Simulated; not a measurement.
# SrLa2As2, HSE06: a self-consistent calculation at fixed positions

Program: an electronic-structure code (development build), plane waves with its own PAW datasets. The cell is a known structure type with other elements put in, at an estimated volume. It was generated, and needn't be a real material.

## Input

Lengths are in Å, energies in eV and positions fractional. Keys for the starting density, mixing and convergence are left out.

```yaml
crystal:
  lattice:
    - [2.178695, 3.77361, 0.0]
    - [-2.178695, 3.77361, 0.0]
    - [0.0, -2.51574, 9.233718]
  atoms:
    - { symbol: Sr, position: [0.0, 0.0, 0.0] }
    - { symbol: La, position: [0.2086, 0.2086, 0.6258] }
    - { symbol: La, position: [0.7914, 0.7914, 0.3742] }
    - { symbol: As, position: [0.40736, 0.40736, 0.22208] }
    - { symbol: As, position: [0.59264, 0.59264, 0.77792] }
kpoints:
  mp_grid: { grid: [3, 3, 1], shift: [0, 0, 0] }
magnetization:
  spin_polarized: false
scf:
  occupations: { method: fermi_dirac, width: 0.0147 }
hamiltonian:
  pseudopotentials: { kind: paw }
  xc: hse06
basis:
  ecutwfc: 420
```

## Result

The hybrid ran on the mesh above. Its free energy and density were then corrected to a 5×5×2 mesh, by adding the change that a PBE run showed between the two meshes.

- Free energy: -25775.4615 eV per cell, -5155.0923 eV per atom (its zero depends on the PAW datasets)
- Valence electrons: 62
- k-points at the start of the run: 4
- Spin: not polarised

Electrons near each atom are the smooth valence density's integral over a sphere (radii in Å: Sr 1.40, La 1.40, As 1.40). The spheres may overlap, only waves up to 11 Å⁻¹ are summed, and the values aren't ionic charges.

| Atom | Electrons |
|---|---|
| Sr 1 | 8.01 |
| La 2 | 8.31 |
| La 3 | 8.31 |
| As 4 | 14.20 |
| As 5 | 14.20 |

Long-wave Fourier components of the smooth valence density, as its integral over the cell times exp(-iG·r), in electrons:

| h k l | d, Å | Re | Im |
|---|---|---|---|
| 0 0 1 | 9.234 | 0.38 | 0.00 |
| 0 0 2 | 4.617 | -17.2 | 0.00 |
| 0 1 0 | 3.739 | -10.7 | 0.00 |
| 1 1 -1 | 3.739 | -10.7 | 0.00 |
| 1 0 0 | 3.739 | -10.7 | 0.00 |
| 0 1 -1 | 3.641 | 5.51 | 0.00 |
| 1 1 0 | 3.641 | 5.48 | 0.00 |
| 1 0 -1 | 3.641 | 5.51 | 0.00 |
| 0 1 1 | 3.314 | -4.95 | 0.00 |
| 1 1 -2 | 3.314 | -4.95 | 0.00 |
| 1 0 1 | 3.314 | -4.95 | 0.00 |
| 0 1 -2 | 3.119 | 33.1 | 0.00 |
| 1 1 1 | 3.119 | 33.1 | 0.00 |
| 1 0 -2 | 3.119 | 33.1 | 0.00 |

This state isn't known to be the ground state.
